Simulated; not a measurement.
# CuCr2O4, r2SCAN: a self-consistent calculation at fixed positions

Program: an electronic-structure code (development build), plane waves with its own PAW datasets. The cell is a known structure type with other elements put in, at an estimated volume. It was generated, and needn't be a real material.

## Input

Lengths are in Å, energies in eV and positions fractional. Keys for the starting density, mixing and convergence are left out.

```yaml
crystal:
  lattice:
    - [0.0, 3.40331783, 0.0]
    - [3.40331783, 0.0, 0.0]
    - [1.70165891, 1.70165891, -5.24990834]
  atoms:
    - { symbol: Cu, position: [0.0, 0.0, 0.0] }
    - { symbol: Cr, position: [0.3513, 0.3513, 0.2974] }
    - { symbol: Cr, position: [0.6487, 0.6487, 0.7026] }
    - { symbol: O, position: [0.5, 0.0, 0.0] }
    - { symbol: O, position: [0.0, 0.5, 0.0] }
    - { symbol: O, position: [0.75, 0.25, 0.5] }
    - { symbol: O, position: [0.25, 0.75, 0.5] }
kpoints:
  mp_grid: { grid: [6, 6, 4], shift: [0.0, 0.0, 0.0] }
magnetization:
  spin_polarized: true
scf:
  occupations: { method: cold, width: 0.0144 }
hamiltonian:
  pseudopotentials: { kind: paw }
  xc: r2scan
basis:
  ecutwfc: 500
```

## Result

- Free energy: -15668.6285 eV per cell, -2238.3755 eV per atom (its zero depends on the PAW datasets)
- Energy extrapolated to zero smearing: -15668.6285 eV per cell
- Valence electrons: 71
- k-points at the start of the run: 47
- Spin: collinear
- Total spin moment of the cell: about 6.2 μB

Electrons near each atom are the smooth valence density's integral over a sphere (radii in Å: Cu 1.40, Cr 1.40, O 0.95). The spheres may overlap, only waves up to 11 Å⁻¹ are summed, and the values aren't ionic charges. The spin moments are the program's own, from other spheres that don't overlap.

| Atom | Electrons | Spin moment, μB |
|---|---|---|
| Cu 1 | 21.55 | 0.06 |
| Cr 2 | 13.70 | 2.68 |
| Cr 3 | 13.70 | 2.68 |
| O 4 | 5.98 | -0.01 |
| O 5 | 5.98 | -0.01 |
| O 6 | 5.79 | -0.16 |
| O 7 | 5.79 | -0.16 |

Long-wave Fourier components of the smooth valence density, as its integral over the cell times exp(-iG·r), in electrons:

| h k l | d, Å | Re | Im |
|---|---|---|---|
| 0 0 1 | 5.250 | 10.1 | 0.00 |
| 0 1 1 | 3.237 | 3.34 | 0.00 |
| 1 0 1 | 3.237 | 3.34 | 0.00 |
| 0 1 0 | 3.237 | 3.34 | 0.00 |
| 1 0 0 | 3.237 | 3.34 | 0.00 |
| 0 0 2 | 2.625 | 15.9 | 0.00 |
| 0 1 2 | 2.440 | 28.2 | 0.00 |
| 0 1 -1 | 2.440 | 28.2 | 0.00 |
| 1 0 2 | 2.440 | 28.2 | 0.00 |
| 1 0 -1 | 2.440 | 28.2 | 0.00 |
| 1 1 1 | 2.406 | 13.6 | 0.00 |
| 1 -1 0 | 2.406 | 13.7 | 0.00 |
| 1 1 0 | 2.188 | 7.84 | 0.00 |
| 1 1 2 | 2.188 | 7.84 | 0.00 |

This state isn't known to be the ground state.
